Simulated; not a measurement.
# Si2Rh6Dy2, PBE: a self-consistent calculation at fixed positions

Program: an electronic-structure code (development build), plane waves with its own PAW datasets. The cell is disordered. It was generated, and needn't be a real material.

## Input

Lengths are in Å, energies in eV and positions fractional. Keys for the starting density, mixing and convergence are left out.

```yaml
crystal:
  lattice:
    - [5.851455, -1.175253, -0.631687]
    - [0.695753, 4.599194, -0.935233]
    - [1.582972, 0.776966, 6.044196]
  atoms:
    - { symbol: Si, position: [0.080977, 0.234377, 0.127688] }
    - { symbol: Si, position: [0.328867, 0.78363, 0.479731] }
    - { symbol: Rh, position: [0.540987, 0.859874, 0.80589] }
    - { symbol: Rh, position: [0.422994, 0.043693, 0.168139] }
    - { symbol: Rh, position: [0.715183, 0.403221, 0.006782] }
    - { symbol: Rh, position: [0.781722, 0.538217, 0.51982] }
    - { symbol: Rh, position: [0.679607, 0.035355, 0.435444] }
    - { symbol: Rh, position: [0.10276, 0.720284, 0.084243] }
    - { symbol: Dy, position: [0.362926, 0.365685, 0.738243] }
    - { symbol: Dy, position: [0.979893, 0.987365, 0.731268] }
kpoints:
  mp_grid: { grid: [3, 4, 3], shift: [0.0, 0.0, 0.0] }
magnetization:
  spin_polarized: false
scf:
  occupations: { method: fermi_dirac }
  lower_state_search: "off"
hamiltonian:
  pseudopotentials: { kind: paw }
  xc: pbe
basis:
  ecutwfc: 420
```

## Result

- Free energy: -60892.1991 eV per cell, -6089.2199 eV per atom (its zero depends on the PAW datasets)
- Energy extrapolated to zero smearing: -60891.4407 eV per cell
- Valence electrons: 150
- k-points at the start of the run: 19
- Spin: not polarised

Electrons near each atom are the smooth valence density's integral over a sphere (radii in Å: Si 1.40, Rh 1.40, Dy 1.40). The spheres may overlap, only waves up to 11 Å⁻¹ are summed, and the values aren't ionic charges.

| Atom | Electrons |
|---|---|
| Si 1 | 3.66 |
| Si 2 | 3.61 |
| Rh 3 | 16.58 |
| Rh 4 | 16.65 |
| Rh 5 | 16.11 |
| Rh 6 | 16.22 |
| Rh 7 | 16.53 |
| Rh 8 | 16.36 |
| Dy 9 | 18.27 |
| Dy 10 | 18.22 |

Long-wave Fourier components of the smooth valence density, as its integral over the cell times exp(-iG·r), in electrons:

| h k l | d, Å | Re | Im |
|---|---|---|---|
| 0 0 1 | 6.248 | 7.73 | 21.2 |
| 1 0 0 | 5.957 | -15.4 | 15.7 |
| 0 1 0 | 4.741 | 14.4 | 2.21 |
| 1 0 1 | 4.593 | -0.15 | -19.3 |
| 1 0 -1 | 4.076 | 0.09 | -17.3 |
| 0 1 -1 | 3.832 | -5.15 | 5.52 |
| 1 -1 0 | 3.751 | -7.14 | -17.1 |
| 0 1 1 | 3.724 | -2.86 | -0.66 |
| 1 1 0 | 3.670 | -2.68 | 8.41 |
| 1 -1 1 | 3.365 | -28.6 | 22.5 |
| 1 1 1 | 3.236 | 6.23 | 6.40 |
| 0 0 2 | 3.124 | -3.81 | -13.6 |
| 1 1 -1 | 3.097 | 10.4 | -13.2 |
| 1 -1 -1 | 3.084 | 3.61 | -48.3 |

This state isn't known to be the ground state.
